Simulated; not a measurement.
# Ni2Cl4Si, r2SCAN: a self-consistent calculation at fixed positions

Program: an electronic-structure code (development build), plane waves with its own PAW datasets. The cell is a crystal's, with a point defect. It was generated, and needn't be a real material.

## Input

Lengths are in Å, energies in eV and positions fractional. Keys for the starting density, mixing and convergence are left out.

```yaml
crystal:
  lattice:
    - [5.757602, 3.223149, -0.066378]
    - [-1.862267, 3.124536, -0.085141]
    - [1.934581, 0.922086, 6.159762]
  atoms:
    - { symbol: Ni, position: [0.984981, 0.02151, 0.030406] }
    - { symbol: Ni, position: [0.487265, 0.525522, 0.012736] }
    - { symbol: Cl, position: [0.22775, 0.536818, 0.81759] }
    - { symbol: Cl, position: [0.750303, 0.993939, 0.730794] }
    - { symbol: Cl, position: [0.266432, 0.994433, 0.293004] }
    - { symbol: Cl, position: [0.709312, 0.477041, 0.295161] }
    - { symbol: Si, position: [0.538145, 0.917018, 0.461441] }
kpoints:
  mp_grid: { grid: [3, 5, 3], shift: [0.0, 0.5, 0.5] }
magnetization:
  spin_polarized: false
scf:
  occupations: { method: gaussian, width: 0.0267 }
  lower_state_search: "off"
hamiltonian:
  pseudopotentials: { kind: paw }
  xc: r2scan
basis:
  ecutwfc: 500
```

## Result

- Free energy: -16663.0971 eV per cell, -2380.4424 eV per atom (its zero depends on the PAW datasets)
- Energy extrapolated to zero smearing: -16663.0924 eV per cell
- Valence electrons: 68
- k-points at the start of the run: 23
- Spin: not polarised

Electrons near each atom are the smooth valence density's integral over a sphere (radii in Å: Ni 1.38, Cl 1.28, Si 1.40). The spheres may overlap, only waves up to 11 Å⁻¹ are summed, and the values aren't ionic charges.

| Atom | Electrons |
|---|---|
| Ni 1 | 17.05 |
| Ni 2 | 17.05 |
| Cl 3 | 6.21 |
| Cl 4 | 6.16 |
| Cl 5 | 6.20 |
| Cl 6 | 6.41 |
| Si 7 | 3.32 |

Long-wave Fourier components of the smooth valence density, as its integral over the cell times exp(-iG·r), in electrons:

| h k l | d, Å | Re | Im |
|---|---|---|---|
| 1 0 0 | 6.255 | -3.98 | 0.68 |
| 0 0 1 | 6.176 | 28.6 | -5.06 |
| 1 0 1 | 5.320 | 2.40 | -1.91 |
| 1 0 -1 | 3.829 | 2.41 | -3.51 |
| 0 1 0 | 3.633 | 1.62 | 1.84 |
| 2 0 1 | 3.235 | 27.7 | 0.87 |
| 1 0 2 | 3.202 | 2.93 | -4.50 |
| 0 1 -1 | 3.197 | -1.71 | 1.73 |
| 1 -1 0 | 3.156 | 24.9 | 7.06 |
| 2 0 0 | 3.127 | 14.3 | 2.30 |
| 1 1 0 | 3.127 | 27.9 | -1.64 |
| 0 0 2 | 3.088 | 15.3 | -1.26 |
| 1 -1 1 | 3.071 | 14.3 | 4.17 |
| 0 1 1 | 3.070 | -4.14 | -1.02 |

This state isn't known to be the ground state.
